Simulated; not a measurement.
# Bi2Pb2Te2Cl3, a composed functional: a self-consistent calculation at fixed positions

Program: an electronic-structure code (development build), plane waves with its own PAW datasets. The cell is a known structure type with other elements put in, at an estimated volume. It was generated, and needn't be a real material.

## Input

Lengths are in Å, energies in eV and positions fractional. Keys for the starting density, mixing and convergence are left out.

```yaml
crystal:
  lattice:
    - [2.171948, 3.761922, 0.0]
    - [-2.171948, 3.761922, 0.0]
    - [0.0, 0.0, 17.285378]
  atoms:
    - { symbol: Bi, position: [0.0, 0.0, 0.19477] }
    - { symbol: Bi, position: [0.0, 0.0, 0.80523] }
    - { symbol: Pb, position: [0.33333, 0.33334, 0.60123] }
    - { symbol: Pb, position: [0.66667, 0.66666, 0.39877] }
    - { symbol: Te, position: [0.33333, 0.33334, 0.9106] }
    - { symbol: Te, position: [0.66667, 0.66666, 0.0894] }
    - { symbol: Cl, position: [0.33333, 0.33334, 0.29817] }
    - { symbol: Cl, position: [0.66667, 0.66666, 0.70183] }
    - { symbol: Cl, position: [0.0, 0.0, 0.5] }
kpoints:
  mp_grid: { grid: [5, 5, 1], shift: [0.0, 0.0, 0.5] }
magnetization:
  spin_polarized: false
scf:
  occupations: { method: fermi_dirac }
  lower_state_search: "off"
hamiltonian:
  pseudopotentials: { kind: paw }
  xc:
    exchange: { pbe: { weight: 1.0, kappa: 0.735, mu: 0.1792 } }
    correlation: lyp
basis:
  ecutwfc: 420
```

## Result

- Free energy: -65351.1514 eV per cell, -7261.2390 eV per atom (its zero depends on the PAW datasets)
- Energy extrapolated to zero smearing: -65351.0675 eV per cell
- Valence electrons: 111
- k-points at the start of the run: 5
- Spin: not polarised

Electrons near each atom are the smooth valence density's integral over a sphere (radii in Å: Bi 1.40, Pb 1.40, Te 1.40, Cl 1.28). The spheres may overlap, only waves up to 11 Å⁻¹ are summed, and the values aren't ionic charges.

| Atom | Electrons |
|---|---|
| Bi 1 | 12.68 |
| Bi 2 | 12.68 |
| Pb 3 | 11.85 |
| Pb 4 | 11.85 |
| Te 5 | 14.02 |
| Te 6 | 14.02 |
| Cl 7 | 6.18 |
| Cl 8 | 6.18 |
| Cl 9 | 6.17 |

Long-wave Fourier components of the smooth valence density, as its integral over the cell times exp(-iG·r), in electrons:

| h k l | d, Å | Re | Im |
|---|---|---|---|
| 0 0 1 | 17.285 | 3.62 | 0.00 |
| 0 0 2 | 8.643 | -4.76 | 0.00 |
| 0 0 3 | 5.762 | -13.3 | 0.00 |
| 0 0 4 | 4.321 | -19.1 | 0.00 |
| 0 1 0 | 3.762 | -0.90 | 0.00 |
| 1 1 0 | 3.762 | -0.90 | 0.00 |
| 1 0 0 | 3.762 | -0.90 | 0.00 |
| 0 1 1 | 3.676 | 13.2 | 0.00 |
| 0 1 -1 | 3.676 | -10.7 | 0.00 |
| 1 1 1 | 3.676 | -10.7 | 0.00 |
| 1 1 -1 | 3.676 | 13.2 | 0.00 |
| 1 0 1 | 3.676 | 13.2 | 0.00 |
| 1 0 -1 | 3.676 | -10.7 | 0.00 |
| 0 0 5 | 3.457 | 2.30 | 0.00 |

This state isn't known to be the ground state.
